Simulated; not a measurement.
# F6KVCs2, PBE: a self-consistent calculation at fixed positions

Program: an electronic-structure code (development build), plane waves with its own PAW datasets. The cell matches entry 1534152 of the Crystallography Open Database, at 1.004 times its volume per atom.

## Input

Lengths are in Å, energies in eV and positions fractional. Keys for the starting density, mixing and convergence are left out.

```yaml
crystal:
  lattice:
    - [0.0, 4.529764, 4.529764]
    - [4.529764, 0.0, 4.529764]
    - [4.529764, 4.529764, 0.0]
  atoms:
    - { symbol: F, position: [0.785, 0.215, 0.215] }
    - { symbol: F, position: [0.215, 0.785, 0.215] }
    - { symbol: F, position: [0.215, 0.785, 0.785] }
    - { symbol: F, position: [0.785, 0.215, 0.785] }
    - { symbol: F, position: [0.215, 0.215, 0.785] }
    - { symbol: F, position: [0.785, 0.785, 0.215] }
    - { symbol: K, position: [0.5, 0.5, 0.5] }
    - { symbol: V, position: [0.0, 0.0, 0.0] }
    - { symbol: Cs, position: [0.25, 0.25, 0.25] }
    - { symbol: Cs, position: [0.75, 0.75, 0.75] }
kpoints:
  mp_grid: { grid: [4, 4, 4], shift: [0.0, 0.0, 0.0] }
magnetization:
  spin_polarized: false
scf:
  occupations: { method: cold, width: 0.0107 }
  lower_state_search: "off"
hamiltonian:
  pseudopotentials: { kind: paw }
  xc: pbe
basis:
  ecutwfc: 420
```

## Result

- Free energy: -20653.1135 eV per cell, -2065.3114 eV per atom (its zero depends on the PAW datasets)
- Energy extrapolated to zero smearing: -20653.1133 eV per cell
- Valence electrons: 82
- k-points at the start of the run: 8
- Spin: not polarised

Electrons near each atom are the smooth valence density's integral over a sphere (radii in Å: F 0.96, K 1.40, V 1.40, Cs 1.40). The spheres may overlap, only waves up to 11 Å⁻¹ are summed, and the values aren't ionic charges.

| Atom | Electrons |
|---|---|
| F 1 | 6.71 |
| F 2 | 6.71 |
| F 3 | 6.71 |
| F 4 | 6.71 |
| F 5 | 6.71 |
| F 6 | 6.71 |
| K 7 | 7.90 |
| V 8 | 12.95 |
| Cs 9 | 6.70 |
| Cs 10 | 6.70 |

Long-wave Fourier components of the smooth valence density, as its integral over the cell times exp(-iG·r), in electrons:

| h k l | d, Å | Re | Im |
|---|---|---|---|
| 0 0 1 | 5.231 | 12.2 | 0.00 |
| 0 1 0 | 5.231 | 12.2 | 0.00 |
| 1 0 0 | 5.231 | 12.2 | 0.00 |
| 1 1 1 | 5.231 | 12.2 | 0.00 |
| 0 1 1 | 4.530 | 20.2 | 0.00 |
| 1 0 1 | 4.530 | 20.2 | 0.00 |
| 1 1 0 | 4.530 | 20.2 | 0.00 |
| 0 1 -1 | 3.203 | 11.5 | 0.00 |
| 1 0 -1 | 3.203 | 11.5 | 0.00 |
| 1 1 2 | 3.203 | 11.5 | 0.00 |
| 1 2 1 | 3.203 | 11.5 | 0.00 |
| 1 -1 0 | 3.203 | 11.5 | 0.00 |
| 2 1 1 | 3.203 | 11.5 | 0.00 |
| 1 2 2 | 2.732 | 1.20 | 0.00 |

This state isn't known to be the ground state.
